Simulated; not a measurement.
# H6Y2Eu2, r2SCAN: a self-consistent calculation at fixed positions

Program: an electronic-structure code (development build), plane waves with its own PAW datasets. The cell is a known structure type with other elements put in, at an estimated volume. It was generated, and needn't be a real material.

## Input

Lengths are in Å, energies in eV and positions fractional. Keys for the starting density, mixing and convergence are left out.

```yaml
crystal:
  lattice:
    - [4.05110446, 4.05110446, 0.0]
    - [0.0, 4.05110446, 4.05110446]
    - [4.05110446, 0.0, 4.05110446]
  atoms:
    - { symbol: H, position: [0.25, 0.75, 0.25] }
    - { symbol: H, position: [0.75, 0.25, 0.75] }
    - { symbol: H, position: [0.25, 0.25, 0.75] }
    - { symbol: H, position: [0.75, 0.75, 0.25] }
    - { symbol: H, position: [0.25, 0.75, 0.75] }
    - { symbol: H, position: [0.75, 0.25, 0.25] }
    - { symbol: "Y", position: [0.0, 0.0, 0.0] }
    - { symbol: "Y", position: [0.5, 0.5, 0.5] }
    - { symbol: Eu, position: [0.25, 0.25, 0.25] }
    - { symbol: Eu, position: [0.75, 0.75, 0.75] }
kpoints:
  mp_grid: { grid: [4, 4, 4], shift: [0.0, 0.0, 0.0] }
magnetization:
  spin_polarized: true
scf:
  occupations: { method: tetrahedron }
hamiltonian:
  pseudopotentials: { kind: paw }
  xc: r2scan
basis:
  ecutwfc: 500
```

## Result

- Free energy: -25379.2319 eV per cell, -2537.9232 eV per atom (its zero depends on the PAW datasets)
- Valence electrons: 62
- k-points at the start of the run: 8
- Spin: collinear
- Total spin moment of the cell: about 16.0 μB

Electrons near each atom are the smooth valence density's integral over a sphere (radii in Å: H 0.66, Y 1.40, Eu 1.40). The spheres may overlap, only waves up to 11 Å⁻¹ are summed, and the values aren't ionic charges. The spin moments are the program's own, from other spheres that don't overlap.

| Atom | Electrons | Spin moment, μB |
|---|---|---|
| H 1 | 0.71 | -0.01 |
| H 2 | 0.71 | -0.01 |
| H 3 | 0.71 | -0.01 |
| H 4 | 0.71 | -0.01 |
| H 5 | 0.71 | -0.01 |
| H 6 | 0.71 | -0.01 |
| Y 7 | 9.18 | 0.09 |
| Y 8 | 9.18 | 0.09 |
| Eu 9 | 14.85 | 6.93 |
| Eu 10 | 14.85 | 6.93 |

Long-wave Fourier components of the smooth valence density, as its integral over the cell times exp(-iG·r), in electrons:

| h k l | d, Å | Re | Im |
|---|---|---|---|
| 0 1 1 | 4.051 | -8.34 | 0.00 |
| 1 0 1 | 4.051 | -8.34 | 0.00 |
| 1 1 0 | 4.051 | -8.34 | 0.00 |
| 0 1 -1 | 2.865 | 27.2 | 0.00 |
| 1 0 -1 | 2.865 | 27.2 | 0.00 |
| 1 1 2 | 2.865 | 27.2 | 0.00 |
| 1 2 1 | 2.865 | 27.2 | 0.00 |
| 1 -1 0 | 2.865 | 27.2 | 0.00 |
| 2 1 1 | 2.865 | 27.2 | 0.00 |
| 0 0 2 | 2.339 | -11.1 | 0.00 |
| 0 2 0 | 2.339 | -11.1 | 0.00 |
| 2 0 0 | 2.339 | -11.1 | 0.00 |
| 2 2 2 | 2.339 | -11.1 | 0.00 |
| 0 2 2 | 2.026 | 21.5 | 0.00 |

This state isn't known to be the ground state.
